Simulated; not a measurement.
# Ir2Sn4, a composed functional: a self-consistent calculation at fixed positions

Program: an electronic-structure code (development build), plane waves with its own PAW datasets. The cell is strained, with displaced atoms. It was generated, and needn't be a real material.

## Input

Lengths are in Å, energies in eV and positions fractional. Keys for the starting density, mixing and convergence are left out.

```yaml
crystal:
  lattice:
    - [-3.263939, 6.53996, 3.207582]
    - [3.259423, -0.022129, 3.247324]
    - [3.262984, 3.282347, -0.02569]
  atoms:
    - { symbol: Ir, position: [0.993235, 0.940804, 0.005336] }
    - { symbol: Ir, position: [0.497199, 0.521689, 0.002766] }
    - { symbol: Sn, position: [0.120445, 0.373257, 0.291493] }
    - { symbol: Sn, position: [0.638338, 0.894303, 0.205365] }
    - { symbol: Sn, position: [0.378583, 0.134809, 0.758896] }
    - { symbol: Sn, position: [0.86235, 0.64307, 0.773617] }
kpoints:
  mp_grid: { grid: [1, 3, 3], shift: [0, 0, 0] }
magnetization:
  spin_polarized: false
scf:
  occupations: { method: fermi_dirac, width: 0.0423 }
hamiltonian:
  pseudopotentials: { kind: paw }
  xc:
    exchange: pbe
    correlation: pbe
    exx: { coeff: 0.141, omega: 0.306 }
basis:
  ecutwfc: 420
```

## Result

The hybrid ran on the mesh above. Its free energy and density were then corrected to a 3×5×5 mesh, by adding the change that a PBE run showed between the two meshes.

- Free energy: -47979.7531 eV per cell, -7996.6255 eV per atom (its zero depends on the PAW datasets)
- Valence electrons: 90
- k-points at the start of the run: 5
- Spin: not polarised

Electrons near each atom are the smooth valence density's integral over a sphere (radii in Å: Ir 1.40, Sn 1.40). The spheres may overlap, only waves up to 11 Å⁻¹ are summed, and the values aren't ionic charges.

| Atom | Electrons |
|---|---|
| Ir 1 | 16.12 |
| Ir 2 | 16.02 |
| Sn 3 | 12.24 |
| Sn 4 | 12.28 |
| Sn 5 | 12.21 |
| Sn 6 | 12.34 |

Long-wave Fourier components of the smooth valence density, as its integral over the cell times exp(-iG·r), in electrons:

| h k l | d, Å | Re | Im |
|---|---|---|---|
| 1 0 0 | 7.508 | 0.07 | 2.23 |
| 1 0 1 | 3.968 | -2.97 | 3.11 |
| 0 1 0 | 3.937 | 0.51 | 5.62 |
| 0 1 1 | 3.929 | 1.58 | 9.92 |
| 0 0 1 | 3.790 | 26.4 | -0.02 |
| 1 -1 0 | 3.784 | 25.1 | -1.92 |
| 2 0 0 | 3.754 | 21.9 | 1.49 |
| 1 1 1 | 3.750 | 21.4 | 2.90 |
| 2 0 1 | 3.281 | -13.0 | 2.33 |
| 1 -1 -1 | 3.262 | -12.7 | -5.34 |
| 1 1 0 | 3.250 | -13.9 | 5.51 |
| 2 -1 0 | 3.007 | 0.46 | -2.37 |
| 1 0 -1 | 2.998 | -2.62 | 5.46 |
| 2 1 1 | 2.976 | 0.52 | 4.55 |

This state isn't known to be the ground state.
